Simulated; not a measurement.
# SnLaAu, PBE: a self-consistent calculation at fixed positions

Program: an electronic-structure code (development build), plane waves with its own PAW datasets. The cell is a known structure type with other elements put in, at an estimated volume. It was generated, and needn't be a real material.

## Input

Lengths are in Å, energies in eV and positions fractional. Keys for the starting density, mixing and convergence are left out.

```yaml
crystal:
  lattice:
    - [0.0, 3.438564, 3.438564]
    - [3.438564, 0.0, 3.438564]
    - [3.438564, 3.438564, 0.0]
  atoms:
    - { symbol: Sn, position: [0.0, 0.0, 0.0] }
    - { symbol: La, position: [0.5, 0.5, 0.5] }
    - { symbol: Au, position: [0.25, 0.25, 0.25] }
kpoints:
  mp_grid: { grid: [5, 5, 5], shift: [0.0, 0.0, 0.0] }
magnetization:
  spin_polarized: false
scf:
  occupations: { method: fermi_dirac, width: 0.1085 }
  lower_state_search: "off"
hamiltonian:
  pseudopotentials: { kind: paw }
  xc: pbe
basis:
  ecutwfc: 420
```

## Result

- Free energy: -25426.1614 eV per cell, -8475.3871 eV per atom (its zero depends on the PAW datasets)
- Energy extrapolated to zero smearing: -25426.1537 eV per cell
- Valence electrons: 44
- k-points at the start of the run: 10
- Spin: not polarised

Electrons near each atom are the smooth valence density's integral over a sphere (radii in Å: Sn 1.40, La 1.40, Au 1.40). The spheres may overlap, only waves up to 11 Å⁻¹ are summed, and the values aren't ionic charges.

| Atom | Electrons |
|---|---|
| Sn 1 | 12.28 |
| La 2 | 8.28 |
| Au 3 | 17.98 |

Long-wave Fourier components of the smooth valence density, as the integral over the cell of the density times exp(-iG·r), in electrons:

| h k l | d, Å | Re | Im |
|---|---|---|---|
| 0 0 1 | 3.970 | 4.12 | -14.3 |
| 0 1 0 | 3.970 | 4.12 | -14.3 |
| 1 0 0 | 3.970 | 4.12 | -14.3 |
| 1 1 1 | 3.970 | 4.12 | 14.3 |
| 0 1 1 | 3.439 | 0.98 | 0.00 |
| 1 0 1 | 3.439 | 0.98 | 0.00 |
| 1 1 0 | 3.439 | 0.98 | 0.00 |
| 0 1 -1 | 2.431 | 18.5 | 0.00 |
| 1 0 -1 | 2.431 | 18.5 | 0.00 |
| 1 1 2 | 2.431 | 18.5 | 0.00 |
| 1 2 1 | 2.431 | 18.5 | 0.00 |
| 1 -1 0 | 2.431 | 18.5 | 0.00 |
| 2 1 1 | 2.431 | 18.5 | 0.00 |
| 0 1 2 | 2.074 | 3.81 | 7.35 |

This state isn't known to be the ground state.
